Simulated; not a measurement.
# Te4Au3I4, r2SCAN: a self-consistent calculation at fixed positions

Program: an electronic-structure code (development build), plane waves with its own PAW datasets. The cell is a crystal's, with a point defect. It was generated, and needn't be a real material.

## Input

Lengths are in Å, energies in eV and positions fractional. Keys for the starting density, mixing and convergence are left out.

```yaml
crystal:
  lattice:
    - [7.082294, 0.028014, -0.076995]
    - [0.029206, 7.545814, 0.138986]
    - [-2.040972, 0.11918, 6.897669]
  atoms:
    - { symbol: Te, position: [0.693083, 0.108259, 0.999878] }
    - { symbol: Te, position: [0.353678, 0.636939, 0.524421] }
    - { symbol: Te, position: [0.328965, 0.851384, 0.99281] }
    - { symbol: Te, position: [0.655664, 0.380129, 0.452189] }
    - { symbol: Au, position: [0.4476, 0.146867, 0.265878] }
    - { symbol: Au, position: [0.540261, 0.643252, 0.271265] }
    - { symbol: Au, position: [0.54213, 0.872347, 0.783972] }
    - { symbol: I, position: [0.203209, 0.096704, 0.379563] }
    - { symbol: I, position: [0.816818, 0.597106, 0.135464] }
    - { symbol: I, position: [0.814295, 0.899, 0.618599] }
    - { symbol: I, position: [0.159713, 0.416581, 0.904] }
kpoints:
  mp_grid: { grid: [3, 3, 3], shift: [0.5, 0.0, 0.5] }
magnetization:
  spin_polarized: false
scf:
  occupations: { method: gaussian, width: 0.0516 }
  lower_state_search: "off"
hamiltonian:
  pseudopotentials: { kind: paw }
  xc: r2scan
basis:
  ecutwfc: 500
```

## Result

- Free energy: -97577.6014 eV per cell, -8870.6910 eV per atom (its zero depends on the PAW datasets)
- Energy extrapolated to zero smearing: -97577.5960 eV per cell
- Valence electrons: 189
- k-points at the start of the run: 14
- Spin: not polarised

Electrons near each atom are the smooth valence density's integral over a sphere (radii in Å: Te 1.40, Au 1.40, I 1.40). The spheres may overlap, only waves up to 11 Å⁻¹ are summed, and the values aren't ionic charges.

| Atom | Electrons |
|---|---|
| Te 1 | 14.08 |
| Te 2 | 14.08 |
| Te 3 | 14.18 |
| Te 4 | 14.28 |
| Au 5 | 18.35 |
| Au 6 | 18.35 |
| Au 7 | 18.24 |
| I 8 | 15.51 |
| I 9 | 15.16 |
| I 10 | 15.16 |
| I 11 | 15.03 |

Long-wave Fourier components of the smooth valence density, as its integral over the cell times exp(-iG·r), in electrons:

| h k l | d, Å | Re | Im |
|---|---|---|---|
| 0 1 0 | 7.542 | 10.7 | 17.2 |
| 0 0 1 | 6.872 | 0.85 | -21.5 |
| 1 0 0 | 6.769 | -52.5 | 4.95 |
| 1 0 -1 | 5.741 | 9.09 | -16.8 |
| 0 1 1 | 5.176 | -13.3 | 16.5 |
| 1 1 0 | 5.083 | -17.1 | -15.5 |
| 1 -1 0 | 4.992 | -3.57 | 11.7 |
| 0 1 -1 | 4.988 | 20.4 | -12.0 |
| 1 -1 -1 | 4.602 | 15.3 | 27.0 |
| 1 1 -1 | 4.534 | -4.55 | 7.17 |
| 1 0 1 | 4.238 | 5.11 | 16.0 |
| 0 2 0 | 3.771 | 8.68 | -13.6 |
| 1 1 1 | 3.750 | -47.3 | -2.85 |
| 1 -1 1 | 3.642 | -76.6 | -5.18 |

This state isn't known to be the ground state.
